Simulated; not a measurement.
# Ge3Pd3Mn3, r2SCAN: a self-consistent calculation at fixed positions

Program: an electronic-structure code (development build), plane waves with its own PAW datasets. The cell is strained, with displaced atoms. It was generated, and needn't be a real material.

## Input

Lengths are in Å, energies in eV and positions fractional. Keys for the starting density, mixing and convergence are left out.

```yaml
crystal:
  lattice:
    - [3.309911, 5.714591, 0.03277]
    - [-3.412391, 5.773758, -0.012615]
    - [0.024452, 0.00627, 3.579753]
  atoms:
    - { symbol: Ge, position: [0.336063, 0.334303, 0.007972] }
    - { symbol: Ge, position: [0.661536, 0.670498, 0.982843] }
    - { symbol: Ge, position: [0.006347, 0.001808, 0.503379] }
    - { symbol: Pd, position: [0.264223, 0.734121, 0.990244] }
    - { symbol: Pd, position: [0.736014, 0.011175, 0.984752] }
    - { symbol: Pd, position: [0.990282, 0.268717, 0.99866] }
    - { symbol: Mn, position: [0.595261, 0.413677, 0.48665] }
    - { symbol: Mn, position: [0.402275, 0.002138, 0.480836] }
    - { symbol: Mn, position: [0.991231, 0.592937, 0.50224] }
kpoints:
  mp_grid: { grid: [3, 3, 5], shift: [0.0, 0.0, 0.5] }
magnetization:
  spin_polarized: false
scf:
  occupations: { method: fermi_dirac, width: 0.0152 }
  lower_state_search: "off"
hamiltonian:
  pseudopotentials: { kind: paw }
  xc: r2scan
basis:
  ecutwfc: 500
```

## Result

- Free energy: -45574.3375 eV per cell, -5063.8153 eV per atom (its zero depends on the PAW datasets)
- Energy extrapolated to zero smearing: -45574.3312 eV per cell
- Valence electrons: 141
- k-points at the start of the run: 23
- Spin: not polarised

Electrons near each atom are the smooth valence density's integral over a sphere (radii in Å: Ge 1.40, Pd 1.40, Mn 1.40). The spheres may overlap, only waves up to 11 Å⁻¹ are summed, and the values aren't ionic charges.

| Atom | Electrons |
|---|---|
| Ge 1 | 13.17 |
| Ge 2 | 13.22 |
| Ge 3 | 13.37 |
| Pd 4 | 17.53 |
| Pd 5 | 17.51 |
| Pd 6 | 17.53 |
| Mn 7 | 14.24 |
| Mn 8 | 14.23 |
| Mn 9 | 14.18 |

Long-wave Fourier components of the smooth valence density, as its integral over the cell times exp(-iG·r), in electrons:

| h k l | d, Å | Re | Im |
|---|---|---|---|
| 0 1 0 | 5.846 | 3.33 | -0.75 |
| 1 0 0 | 5.757 | 3.83 | 0.95 |
| 1 1 0 | 5.744 | 5.76 | -1.93 |
| 0 0 1 | 3.579 | 15.7 | 0.84 |
| 1 -1 0 | 3.361 | 0.81 | 4.31 |
| 1 2 0 | 3.353 | 3.41 | 5.04 |
| 2 1 0 | 3.302 | 2.37 | -5.25 |
| 0 1 -1 | 3.066 | -0.42 | -1.22 |
| 1 0 1 | 3.058 | -5.49 | 2.27 |
| 1 1 1 | 3.043 | -1.61 | 2.55 |
| 0 1 1 | 3.039 | -5.33 | -0.49 |
| 1 1 -1 | 3.033 | -0.57 | 1.24 |
| 1 0 -1 | 3.022 | -1.56 | -1.26 |
| 0 2 0 | 2.923 | 7.68 | -1.78 |

This state isn't known to be the ground state.
